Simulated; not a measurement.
# Zn2P2Ca, PBE0: a self-consistent calculation at fixed positions

Program: an electronic-structure code (development build), plane waves with its own PAW datasets. The cell is strained, with displaced atoms. It was generated, and needn't be a real material.

## Input

Lengths are in Å, energies in eV and positions fractional. Keys for the starting density, mixing and convergence are left out.

```yaml
crystal:
  lattice:
    - [2.069002, 3.583796, 0.047397]
    - [-2.077, 3.588413, -0.083859]
    - [0.222205, -0.035639, 6.626578]
  atoms:
    - { symbol: Zn, position: [0.329227, 0.338552, 0.624722] }
    - { symbol: Zn, position: [0.660217, 0.66782, 0.371731] }
    - { symbol: P, position: [0.336567, 0.339299, 0.261376] }
    - { symbol: P, position: [0.660051, 0.671682, 0.746617] }
    - { symbol: Ca, position: [0.013446, 0.994575, 0.002652] }
kpoints:
  mp_grid: { grid: [3, 3, 2], shift: [0, 0, 0] }
magnetization:
  spin_polarized: false
scf:
  occupations: { method: gaussian, width: 0.2575 }
hamiltonian:
  pseudopotentials: { kind: paw }
  xc: pbe0
basis:
  ecutwfc: 420
```

## Result

The hybrid ran on the mesh above. Its free energy and density were then corrected to a 5×5×3 mesh, by adding the change that a PBE run showed between the two meshes.

- Free energy: -9972.4129 eV per cell, -1994.4826 eV per atom (its zero depends on the PAW datasets)
- Valence electrons: 44
- k-points at the start of the run: 10
- Spin: not polarised

Electrons near each atom are the smooth valence density's integral over a sphere (radii in Å: Zn 1.40, P 1.39, Ca 1.40). The spheres may overlap, only waves up to 11 Å⁻¹ are summed, and the values aren't ionic charges.

| Atom | Electrons |
|---|---|
| Zn 1 | 11.31 |
| Zn 2 | 11.30 |
| P 3 | 4.67 |
| P 4 | 4.64 |
| Ca 5 | 8.43 |

Long-wave Fourier components of the smooth valence density, as its integral over the cell times exp(-iG·r), in electrons:

| h k l | d, Å | Re | Im |
|---|---|---|---|
| 0 0 1 | 6.616 | -7.20 | -0.29 |
| 0 1 0 | 3.588 | -5.57 | 0.50 |
| 1 1 0 | 3.586 | -4.91 | -0.38 |
| 1 0 0 | 3.582 | -5.66 | -0.88 |
| 0 0 2 | 3.308 | 1.28 | 0.01 |
| 0 1 -1 | 3.239 | 5.29 | 0.41 |
| 1 0 1 | 3.220 | 19.3 | 0.20 |
| 1 1 -1 | 3.166 | 19.0 | -0.18 |
| 1 1 1 | 3.139 | 4.45 | -0.69 |
| 1 0 -1 | 3.085 | 4.58 | -0.36 |
| 0 1 1 | 3.075 | 19.1 | 0.16 |
| 0 1 -2 | 2.510 | 18.9 | -0.22 |
| 1 0 2 | 2.495 | -6.89 | -1.33 |
| 1 1 -2 | 2.444 | -7.24 | 0.07 |

This state isn't known to be the ground state.
